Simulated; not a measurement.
# H8Ru2Mg4, a composed functional: a self-consistent calculation at fixed positions

Program: an electronic-structure code (development build), plane waves with its own PAW datasets. The cell is strained, with displaced atoms. It was generated, and needn't be a real material.

## Input

Lengths are in Å, energies in eV and positions fractional. Keys for the starting density, mixing and convergence are left out.

```yaml
crystal:
  lattice:
    - [3.544346, 4.286843, 0.036028]
    - [3.523476, -4.269462, -0.047948]
    - [0.008208, -0.048158, -4.884699]
  atoms:
    - { symbol: H, position: [0.275142, 0.719997, 0.51773] }
    - { symbol: H, position: [0.714034, 0.276677, 0.006936] }
    - { symbol: H, position: [0.726043, 0.277823, 0.478397] }
    - { symbol: H, position: [0.279415, 0.72663, 0.985264] }
    - { symbol: Ru, position: [0.132069, 0.863376, 0.755505] }
    - { symbol: Ru, position: [0.865623, 0.123567, 0.259045] }
    - { symbol: H, position: [0.878418, 0.657354, 0.754355] }
    - { symbol: H, position: [0.127464, 0.350487, 0.249332] }
    - { symbol: H, position: [0.651364, 0.876622, 0.24909] }
    - { symbol: H, position: [0.358308, 0.120975, 0.748852] }
    - { symbol: Mg, position: [0.641919, 0.932097, 0.744065] }
    - { symbol: Mg, position: [0.349417, 0.068395, 0.248796] }
    - { symbol: Mg, position: [0.925764, 0.650939, 0.253568] }
    - { symbol: Mg, position: [0.068806, 0.352438, 0.745296] }
kpoints:
  mp_grid: { grid: [4, 4, 4], shift: [0.0, 0.5, 0.5] }
magnetization:
  spin_polarized: false
scf:
  occupations: { method: methfessel_paxton, width: 0.2276 }
  lower_state_search: "off"
hamiltonian:
  pseudopotentials: { kind: paw }
  xc: { exchange: r2scan, correlation: pbe }
basis:
  ecutwfc: 500
```

## Result

- Free energy: -19619.5205 eV per cell, -1401.3943 eV per atom (its zero depends on the PAW datasets)
- Energy extrapolated to zero smearing: -19619.5205 eV per cell
- Valence electrons: 80
- k-points at the start of the run: 32
- Spin: not polarised

Electrons near each atom are the smooth valence density's integral over a sphere (radii in Å: H 0.66, Ru 1.40, Mg 1.40). The spheres may overlap, only waves up to 11 Å⁻¹ are summed, and the values aren't ionic charges.

| Atom | Electrons |
|---|---|
| H 1 | 0.69 |
| H 2 | 0.66 |
| H 3 | 0.71 |
| H 4 | 0.72 |
| Ru 5 | 15.61 |
| Ru 6 | 15.55 |
| H 7 | 0.73 |
| H 8 | 0.70 |
| H 9 | 0.74 |
| H 10 | 0.71 |
| Mg 11 | 8.97 |
| Mg 12 | 8.95 |
| Mg 13 | 8.96 |
| Mg 14 | 8.94 |

Long-wave Fourier components of the smooth valence density, as its integral over the cell times exp(-iG·r), in electrons:

| h k l | d, Å | Re | Im |
|---|---|---|---|
| 1 0 0 | 5.462 | 23.2 | 0.11 |
| 0 1 0 | 5.436 | 24.1 | 0.90 |
| 0 0 1 | 4.884 | -0.94 | 0.04 |
| 1 -1 0 | 4.277 | -11.4 | -0.15 |
| 0 1 1 | 3.661 | -11.2 | -0.09 |
| 1 0 -1 | 3.659 | -12.2 | -0.91 |
| 1 0 1 | 3.623 | 11.2 | -1.13 |
| 0 1 -1 | 3.606 | 10.7 | 1.45 |
| 1 1 0 | 3.534 | -4.48 | 0.81 |
| 1 -1 -1 | 3.250 | 5.30 | 0.19 |
| 1 -1 1 | 3.187 | -5.22 | -2.98 |
| 1 1 1 | 2.868 | 0.60 | -0.21 |
| 1 1 -1 | 2.858 | 0.00 | -0.06 |
| 2 0 0 | 2.731 | 0.26 | 0.04 |

This state isn't known to be the ground state.
